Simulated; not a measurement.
# AgBr, a composed functional: a self-consistent calculation at fixed positions

Program: an electronic-structure code (development build), plane waves with its own PAW datasets. The cell is a crystal's, with a point defect. It was generated, and needn't be a real material.

## Input

Lengths are in Å, energies in eV and positions fractional. Keys for the starting density, mixing and convergence are left out.

```yaml
crystal:
  lattice:
    - [-0.001511, 2.835285, 2.833133]
    - [2.832676, -0.002178, 2.8338]
    - [2.831981, 2.835257, -0.001483]
  atoms:
    - { symbol: Ag, position: [0.957067, 0.941717, 0.092399] }
    - { symbol: Br, position: [0.447386, 0.522439, 0.52347] }
kpoints:
  mp_grid: { grid: [3, 3, 3], shift: [0, 0, 0] }
magnetization:
  spin_polarized: false
scf:
  occupations: { method: fermi_dirac }
hamiltonian:
  pseudopotentials: { kind: paw }
  xc: { exchange: pbe, correlation: pbe, exx: { coeff: 0.092 } }
basis:
  ecutwfc: 420
```

## Result

The hybrid ran on the mesh above. Its free energy and density were then corrected to a 6×6×6 mesh, by adding the change that a PBE run showed between the two meshes.

- Free energy: -10375.9461 eV per cell, -5187.9730 eV per atom (its zero depends on the PAW datasets)
- Valence electrons: 26
- k-points at the start of the run: 14
- Spin: not polarised

Electrons near each atom are the smooth valence density's integral over a sphere (radii in Å: Ag 1.40, Br 1.40). The spheres may overlap, only waves up to 11 Å⁻¹ are summed, and the values aren't ionic charges.

| Atom | Electrons |
|---|---|
| Ag 1 | 17.96 |
| Br 2 | 6.15 |

Long-wave Fourier components of the smooth valence density, as its integral over the cell times exp(-iG·r), in electrons:

| h k l | d, Å | Re | Im |
|---|---|---|---|
| 0 1 0 | 3.274 | 9.26 | 5.29 |
| 1 0 0 | 3.273 | 9.81 | 2.50 |
| 0 0 1 | 3.273 | 7.94 | -6.89 |
| 1 1 1 | 3.271 | 10.1 | 0.60 |
| 1 0 1 | 2.836 | 14.1 | -3.27 |
| 1 1 0 | 2.834 | 12.3 | 7.71 |
| 0 1 1 | 2.833 | 14.3 | -3.30 |
| 0 1 -1 | 2.006 | 5.72 | 6.90 |
| 1 -1 0 | 2.005 | 9.13 | -0.48 |
| 2 1 1 | 2.004 | 8.75 | 2.99 |
| 1 0 -1 | 2.004 | 6.27 | 6.73 |
| 1 1 2 | 2.004 | 8.09 | -4.33 |
| 1 2 1 | 2.003 | 8.49 | 3.40 |
| 1 -1 1 | 1.711 | 5.01 | -4.20 |

This state isn't known to be the ground state.
